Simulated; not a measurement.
# Cu2Te4Ga2, r2SCAN with spin-orbit coupling: a self-consistent calculation at fixed positions

Program: an electronic-structure code (development build), plane waves with its own PAW datasets. The cell is strained, with displaced atoms. It was generated, and needn't be a real material.

## Input

Lengths are in Å, energies in eV and positions fractional. Keys for the starting density, mixing and convergence are left out.

```yaml
crystal:
  lattice:
    - [-0.020107, 6.187801, -0.034173]
    - [6.16369, -0.020107, 0.074619]
    - [2.997658, 3.117798, -6.152834]
  atoms:
    - { symbol: Cu, position: [0.967533, 0.996675, 0.035024] }
    - { symbol: Cu, position: [0.74992, 0.260577, 0.507879] }
    - { symbol: Te, position: [0.382815, 0.400596, 0.755794] }
    - { symbol: Te, position: [0.619354, 0.115629, 0.242745] }
    - { symbol: Te, position: [0.877756, 0.908812, 0.758295] }
    - { symbol: Te, position: [0.16891, 0.660312, 0.25207] }
    - { symbol: Ga, position: [0.52043, 0.477566, 0.02303] }
    - { symbol: Ga, position: [0.260283, 0.778625, 0.515653] }
kpoints:
  mp_grid: { grid: [3, 3, 3], shift: [0.0, 0.0, 0.5] }
magnetization:
  noncollinear: true
  spin_orbit: true
scf:
  occupations: { method: fermi_dirac, width: 0.0349 }
hamiltonian:
  pseudopotentials: { kind: paw_fr }
  xc: r2scan
basis:
  ecutwfc: 500
```

## Result

- Free energy: -48769.9895 eV per cell, -6096.2487 eV per atom (its zero depends on the PAW datasets)
- Energy extrapolated to zero smearing: -48769.9895 eV per cell
- Valence electrons: 128
- k-points at the start of the run: 14
- Spin: spinor wavefunctions, with every site's spin moment under 0.01 μB

Electrons near each atom are the smooth valence density's integral over a sphere (radii in Å: Cu 1.40, Te 1.40, Ga 1.40). The spheres may overlap, only waves up to 11 Å⁻¹ are summed, and the values aren't ionic charges.

| Atom | Electrons |
|---|---|
| Cu 1 | 18.47 |
| Cu 2 | 18.25 |
| Te 3 | 14.13 |
| Te 4 | 14.30 |
| Te 5 | 14.14 |
| Te 6 | 14.15 |
| Ga 7 | 11.98 |
| Ga 8 | 12.06 |

Long-wave Fourier components of the smooth valence density, as the integral over the cell of the density times exp(-iG·r), in electrons:

| h k l | d, Å | Re | Im |
|---|---|---|---|
| 0 0 1 | 6.171 | 1.18 | -3.51 |
| 0 1 0 | 5.567 | 10.3 | -5.55 |
| 1 0 1 | 5.556 | 4.19 | 0.23 |
| 1 0 0 | 5.507 | 1.54 | 8.80 |
| 0 1 1 | 5.461 | 8.37 | 0.11 |
| 1 -1 0 | 4.380 | -0.86 | 2.52 |
| 1 1 1 | 4.353 | -0.20 | 6.23 |
| 1 -1 1 | 3.615 | 48.4 | 39.2 |
| 1 1 0 | 3.573 | 59.0 | 41.3 |
| 1 1 2 | 3.541 | 39.0 | -52.9 |
| 1 -1 -1 | 3.531 | 52.0 | -33.4 |
| 0 1 -1 | 3.460 | 3.46 | 8.37 |
| 1 0 2 | 3.443 | 8.69 | 9.23 |
| 1 0 -1 | 3.409 | 6.79 | -1.33 |

This state isn't known to be the ground state.
